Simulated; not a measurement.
# Li2SnCu, PBEsol: a self-consistent calculation at fixed positions

Program: an electronic-structure code (development build), plane waves with its own PAW datasets. The cell is strained, with displaced atoms. It was generated, and needn't be a real material.

## Input

Lengths are in Å, energies in eV and positions fractional. Keys for the starting density, mixing and convergence are left out.

```yaml
crystal:
  lattice:
    - [-0.057877, 3.084016, 3.070431]
    - [3.0386, -0.03675, 3.049304]
    - [3.043726, 3.068016, -0.041877]
  atoms:
    - { symbol: Li, position: [0.565322, 0.533094, 0.425473] }
    - { symbol: Sn, position: [0.011681, 0.057282, 0.979116] }
    - { symbol: Cu, position: [0.782048, 0.738846, 0.681945] }
    - { symbol: Li, position: [0.178201, 0.180832, 0.405138] }
kpoints:
  mp_grid: { grid: [5, 5, 5], shift: [0.5, 0.0, 0.0] }
magnetization:
  spin_polarized: false
scf:
  occupations: { method: fermi_dirac }
  lower_state_search: "off"
hamiltonian:
  pseudopotentials: { kind: paw }
  xc: pbesol
basis:
  ecutwfc: 420
```

## Result

- Free energy: -12944.4730 eV per cell, -3236.1183 eV per atom (its zero depends on the PAW datasets)
- Energy extrapolated to zero smearing: -12944.4574 eV per cell
- Valence electrons: 39
- k-points at the start of the run: 63
- Spin: not polarised

Electrons near each atom are the smooth valence density's integral over a sphere (radii in Å: Li 1.40, Sn 1.40, Cu 1.40). The spheres may overlap, only waves up to 11 Å⁻¹ are summed, and the values aren't ionic charges.

| Atom | Electrons |
|---|---|
| Li 1 | 2.87 |
| Sn 2 | 12.52 |
| Cu 3 | 18.69 |
| Li 4 | 3.45 |

Long-wave Fourier components of the smooth valence density, as the integral over the cell of the density times exp(-iG·r), in electrons:

| h k l | d, Å | Re | Im |
|---|---|---|---|
| 1 0 0 | 3.595 | 11.6 | 13.6 |
| 0 0 1 | 3.570 | -0.80 | 13.4 |
| 0 1 0 | 3.562 | 6.52 | 10.8 |
| 1 1 1 | 3.506 | 11.5 | -15.2 |
| 1 0 1 | 3.094 | -5.77 | -1.76 |
| 1 1 0 | 3.080 | -6.66 | -4.18 |
| 0 1 1 | 3.069 | -4.60 | -7.45 |
| 1 -1 0 | 2.198 | 20.4 | -1.90 |
| 1 0 -1 | 2.197 | 16.7 | -8.04 |
| 0 1 -1 | 2.191 | 17.8 | -6.43 |
| 2 1 1 | 2.175 | 20.2 | -1.26 |
| 1 1 2 | 2.160 | 16.7 | 6.18 |
| 1 2 1 | 2.152 | 18.5 | 0.77 |
| 1 -1 1 | 1.873 | 0.08 | 11.3 |

This state isn't known to be the ground state.
